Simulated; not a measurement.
# Mg2Fe4O8, PBE: a self-consistent calculation at fixed positions

Program: an electronic-structure code (development build), plane waves with its own PAW datasets. The cell is strained, with displaced atoms. It was generated, and needn't be a real material.

## Input

Lengths are in Å, energies in eV and positions fractional. Keys for the starting density, mixing and convergence are left out.

```yaml
crystal:
  lattice:
    - [0.013546, 4.079912, 3.923259]
    - [4.213091, -0.002255, 3.93906]
    - [4.237757, 4.120379, -0.026922]
  atoms:
    - { symbol: Mg, position: [0.992437, 0.001841, 0.993904] }
    - { symbol: Mg, position: [0.255539, 0.244934, 0.246297] }
    - { symbol: Fe, position: [0.633713, 0.622395, 0.615136] }
    - { symbol: Fe, position: [0.115981, 0.632841, 0.633649] }
    - { symbol: Fe, position: [0.626088, 0.620385, 0.121978] }
    - { symbol: Fe, position: [0.62025, 0.127659, 0.620966] }
    - { symbol: O, position: [0.378285, 0.396061, 0.354747] }
    - { symbol: O, position: [0.386985, 0.876051, 0.873385] }
    - { symbol: O, position: [0.378336, 0.368349, 0.889151] }
    - { symbol: O, position: [0.873388, 0.381892, 0.873524] }
    - { symbol: O, position: [0.882196, 0.376035, 0.372737] }
    - { symbol: O, position: [0.886953, 0.873047, 0.869521] }
    - { symbol: O, position: [0.380925, 0.880012, 0.372264] }
    - { symbol: O, position: [0.883907, 0.856542, 0.384389] }
kpoints:
  mp_grid: { grid: [4, 4, 4], shift: [0.0, 0.0, 0.0] }
magnetization:
  spin_polarized: false
scf:
  occupations: { method: fermi_dirac }
  lower_state_search: "off"
hamiltonian:
  pseudopotentials: { kind: paw }
  xc: pbe
basis:
  ecutwfc: 420
```

## Result

- Free energy: -26306.6451 eV per cell, -1879.0461 eV per atom (its zero depends on the PAW datasets)
- Energy extrapolated to zero smearing: -26306.3131 eV per cell
- Valence electrons: 132
- k-points at the start of the run: 36
- Spin: not polarised

Electrons near each atom are the smooth valence density's integral over a sphere (radii in Å: Mg 1.40, Fe 1.40, O 0.95). The spheres may overlap, only waves up to 11 Å⁻¹ are summed, and the values aren't ionic charges.

| Atom | Electrons |
|---|---|
| Mg 1 | 11.21 |
| Mg 2 | 11.84 |
| Fe 3 | 16.12 |
| Fe 4 | 16.09 |
| Fe 5 | 16.20 |
| Fe 6 | 15.95 |
| O 7 | 5.71 |
| O 8 | 5.70 |
| O 9 | 5.71 |
| O 10 | 5.72 |
| O 11 | 5.71 |
| O 12 | 5.74 |
| O 13 | 5.71 |
| O 14 | 5.70 |

Long-wave Fourier components of the smooth valence density, as its integral over the cell times exp(-iG·r), in electrons:

| h k l | d, Å | Re | Im |
|---|---|---|---|
| 0 0 1 | 4.751 | -10.3 | 10.6 |
| 0 1 0 | 4.714 | -11.6 | 11.5 |
| 1 1 1 | 4.708 | -10.7 | -10.0 |
| 1 0 0 | 4.688 | -10.3 | 12.0 |
| 0 1 1 | 4.218 | -1.56 | -0.12 |
| 1 0 1 | 4.101 | -1.42 | 0.83 |
| 1 1 0 | 3.944 | -1.01 | 0.29 |
| 1 1 2 | 2.954 | 14.2 | -1.06 |
| 1 -1 0 | 2.927 | 14.0 | -3.64 |
| 1 0 -1 | 2.885 | 14.0 | -3.59 |
| 1 2 1 | 2.877 | 13.9 | 1.12 |
| 0 1 -1 | 2.858 | 13.9 | -2.66 |
| 2 1 1 | 2.828 | 13.9 | 2.69 |
| 0 1 2 | 2.532 | 19.9 | 21.1 |

This state isn't known to be the ground state.
